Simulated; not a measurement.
# O2Sm2Te, PBE: a self-consistent calculation at fixed positions

Program: an electronic-structure code (development build), plane waves with its own PAW datasets. The cell is disordered. It was generated, and needn't be a real material.

## Input

Lengths are in Å, energies in eV and positions fractional. Keys for the starting density, mixing and convergence are left out.

```yaml
crystal:
  lattice:
    - [5.324696, 0.425557, -0.738432]
    - [-0.564688, 3.943618, -0.090874]
    - [-0.17222, 0.747722, 4.892688]
  atoms:
    - { symbol: O, position: [0.200198, 0.055532, 0.723832] }
    - { symbol: O, position: [0.925739, 0.935147, 0.198194] }
    - { symbol: Sm, position: [0.42191, 0.393953, 0.105746] }
    - { symbol: Sm, position: [0.717924, 0.963465, 0.687643] }
    - { symbol: Te, position: [0.133249, 0.582766, 0.532951] }
kpoints:
  mp_grid: { grid: [4, 5, 4], shift: [0.5, 0.5, 0.5] }
magnetization:
  spin_polarized: false
scf:
  occupations: { method: fermi_dirac }
  lower_state_search: "off"
hamiltonian:
  pseudopotentials: { kind: paw }
  xc: pbe
basis:
  ecutwfc: 420
```

## Result

- Free energy: -24595.4405 eV per cell, -4919.0881 eV per atom (its zero depends on the PAW datasets)
- Energy extrapolated to zero smearing: -24594.6932 eV per cell
- Valence electrons: 60
- k-points at the start of the run: 40
- Spin: not polarised

Electrons near each atom are the smooth valence density's integral over a sphere (radii in Å: O 0.95, Sm 1.40, Te 1.40). The spheres may overlap, only waves up to 11 Å⁻¹ are summed, and the values aren't ionic charges.

| Atom | Electrons |
|---|---|
| O 1 | 5.61 |
| O 2 | 5.49 |
| Sm 3 | 13.75 |
| Sm 4 | 13.72 |
| Te 5 | 14.23 |

Long-wave Fourier components of the smooth valence density, as its integral over the cell times exp(-iG·r), in electrons:

| h k l | d, Å | Re | Im |
|---|---|---|---|
| 1 0 0 | 5.321 | 1.73 | -6.04 |
| 0 0 1 | 4.853 | -6.61 | 6.55 |
| 0 1 0 | 3.947 | 1.49 | 1.75 |
| 1 0 -1 | 3.891 | -8.56 | -0.84 |
| 1 0 1 | 3.342 | -14.8 | 3.83 |
| 0 1 1 | 3.267 | -3.28 | 1.99 |
| 1 -1 0 | 3.231 | 7.54 | 7.49 |
| 1 1 0 | 3.113 | 0.62 | 24.8 |
| 1 -1 -1 | 2.967 | 21.9 | 1.59 |
| 0 1 -1 | 2.891 | 2.95 | -18.6 |
| 2 0 0 | 2.660 | -4.45 | -3.88 |
| 1 1 1 | 2.631 | 9.48 | -11.2 |
| 1 1 -1 | 2.609 | 2.97 | 4.33 |
| 2 0 -1 | 2.498 | -5.33 | 28.5 |

This state isn't known to be the ground state.
